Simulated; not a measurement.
# O4K2F5S2CsPb, r2SCAN: a self-consistent calculation at fixed positions

Program: an electronic-structure code (development build), plane waves with its own PAW datasets. The cell is a stack of two films. It was generated, and needn't be a real material.

## Input

Lengths are in Å, energies in eV and positions fractional. Keys for the starting density, mixing and convergence are left out.

```yaml
crystal:
  lattice:
    - [5.224306, 0.051361, 0.016031]
    - [0.046416, 4.786364, 0.000729]
    - [0.03765, 0.001894, 12.330174]
  atoms:
    - { symbol: O, position: [0.706357, 0.934102, 0.111314] }
    - { symbol: O, position: [0.211413, 0.997504, 0.469903] }
    - { symbol: O, position: [0.642732, 0.98368, 0.472306] }
    - { symbol: O, position: [0.138181, 0.936578, 0.106732] }
    - { symbol: K, position: [0.922117, 0.478209, 0.458591] }
    - { symbol: K, position: [0.421654, 0.448391, 0.124205] }
    - { symbol: F, position: [0.93073, 0.289959, 0.219006] }
    - { symbol: F, position: [0.426864, 0.635135, 0.35695] }
    - { symbol: S, position: [0.930675, 0.958715, 0.189432] }
    - { symbol: S, position: [0.419676, 0.961013, 0.386966] }
    - { symbol: Cs, position: [0.871848, 0.963728, 0.681578] }
    - { symbol: F, position: [0.866282, 0.46147, 0.860835] }
    - { symbol: F, position: [0.364497, 0.961077, 0.86295] }
    - { symbol: F, position: [0.369464, 0.457889, 0.683241] }
    - { symbol: Pb, position: [0.372096, 0.464799, 0.863152] }
kpoints:
  mp_grid: { grid: [4, 4, 2], shift: [0.0, 0.5, 0.5] }
magnetization:
  spin_polarized: false
scf:
  occupations: { method: fermi_dirac }
  lower_state_search: "off"
hamiltonian:
  pseudopotentials: { kind: paw }
  xc: r2scan
basis:
  ecutwfc: 500
```

## Result

- Free energy: -28830.9781 eV per cell, -1922.0652 eV per atom (its zero depends on the PAW datasets)
- Energy extrapolated to zero smearing: -28830.9781 eV per cell
- Valence electrons: 112
- k-points at the start of the run: 16
- Spin: not polarised

Electrons near each atom are the smooth valence density's integral over a sphere (radii in Å: O 0.95, K 1.40, F 0.96, S 1.32, Cs 1.40, Pb 1.40). The spheres may overlap, only waves up to 11 Å⁻¹ are summed, and the values aren't ionic charges.

| Atom | Electrons |
|---|---|
| O 1 | 5.84 |
| O 2 | 5.90 |
| O 3 | 5.81 |
| O 4 | 5.90 |
| K 5 | 7.82 |
| K 6 | 7.83 |
| F 7 | 6.82 |
| F 8 | 6.83 |
| S 9 | 8.00 |
| S 10 | 7.79 |
| Cs 11 | 6.68 |
| F 12 | 6.66 |
| F 13 | 6.70 |
| F 14 | 6.68 |
| Pb 15 | 11.79 |

Long-wave Fourier components of the smooth valence density, as its integral over the cell times exp(-iG·r), in electrons:

| h k l | d, Å | Re | Im |
|---|---|---|---|
| 0 0 1 | 12.330 | 1.71 | -4.26 |
| 0 0 2 | 6.165 | -3.46 | 9.16 |
| 1 0 0 | 5.223 | -7.65 | -8.68 |
| 1 0 1 | 4.820 | 3.92 | -10.4 |
| 1 0 -1 | 4.799 | -8.47 | 2.46 |
| 0 1 0 | 4.786 | -1.02 | -0.19 |
| 0 1 1 | 4.462 | -3.68 | -15.2 |
| 0 1 -1 | 4.461 | -8.64 | 8.19 |
| 0 0 3 | 4.110 | -30.0 | -14.1 |
| 1 0 2 | 3.997 | 7.47 | -11.8 |
| 1 0 -2 | 3.973 | -10.6 | 12.4 |
| 0 1 2 | 3.781 | 6.26 | -7.41 |
| 0 1 -2 | 3.780 | 12.1 | 17.7 |
| 1 1 0 | 3.563 | 8.59 | -1.27 |

This state isn't known to be the ground state.
